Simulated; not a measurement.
# Na2I2F2, a composed functional: a self-consistent calculation at fixed positions

Program: an electronic-structure code (development build), plane waves with its own PAW datasets. The cell is a known structure type with other elements put in, at an estimated volume. It was generated, and needn't be a real material.

## Input

Lengths are in Å, energies in eV and positions fractional. Keys for the starting density, mixing and convergence are left out.

```yaml
crystal:
  lattice:
    - [4.400139, 0.0, 0.0]
    - [0.0, 4.400139, 0.0]
    - [0.0, 0.0, 7.527697]
  atoms:
    - { symbol: Na, position: [0.25, 0.25, 0.1704] }
    - { symbol: Na, position: [0.75, 0.75, 0.8296] }
    - { symbol: I, position: [0.25, 0.25, 0.6522] }
    - { symbol: I, position: [0.75, 0.75, 0.3478] }
    - { symbol: F, position: [0.75, 0.25, 0.0] }
    - { symbol: F, position: [0.25, 0.75, 0.0] }
kpoints:
  mp_grid: { grid: [2, 2, 1], shift: [0, 0, 0] }
magnetization:
  spin_polarized: false
scf:
  occupations: { method: fermi_dirac }
hamiltonian:
  pseudopotentials: { kind: paw }
  xc: { exchange: pbesol, correlation: pbesol, exx: { coeff: 0.344 } }
basis:
  ecutwfc: 420
```

## Result

The hybrid ran on the mesh above. Its free energy and density were then corrected to a 4×4×3 mesh, by adding the change that a PBEsol run showed between the two meshes.

- Free energy: -19506.0803 eV per cell, -3251.0134 eV per atom (its zero depends on the PAW datasets)
- Valence electrons: 66
- k-points at the start of the run: 3
- Spin: not polarised

Electrons near each atom are the smooth valence density's integral over a sphere (radii in Å: Na 1.40, I 1.40, F 0.96). The spheres may overlap, only waves up to 11 Å⁻¹ are summed, and the values aren't ionic charges.

| Atom | Electrons |
|---|---|
| Na 1 | 8.17 |
| Na 2 | 8.17 |
| I 3 | 14.86 |
| I 4 | 14.86 |
| F 5 | 6.66 |
| F 6 | 6.66 |

Long-wave Fourier components of the smooth valence density, as its integral over the cell times exp(-iG·r), in electrons:

| h k l | d, Å | Re | Im |
|---|---|---|---|
| 0 0 1 | 7.528 | 4.16 | 0.00 |
| 0 1 1 | 3.799 | 6.82 | 0.00 |
| 0 1 -1 | 3.799 | -6.82 | 0.00 |
| 1 0 1 | 3.799 | 6.82 | 0.00 |
| 1 0 -1 | 3.799 | -6.82 | 0.00 |
| 0 0 2 | 3.764 | -3.11 | 0.00 |
| 1 1 0 | 3.111 | -22.7 | 0.00 |
| 1 -1 0 | 3.111 | 22.7 | 0.00 |
| 1 1 1 | 2.875 | 15.7 | 0.00 |
| 1 1 -1 | 2.875 | 15.7 | 0.00 |
| 1 -1 1 | 2.875 | -15.7 | 0.00 |
| 1 -1 -1 | 2.875 | -15.7 | 0.00 |
| 0 1 2 | 2.860 | -29.2 | 0.00 |
| 0 1 -2 | 2.860 | 29.2 | 0.00 |

A later search on this cell and these settings reached a state 41 meV per atom lower, so the state above isn't the ground state.
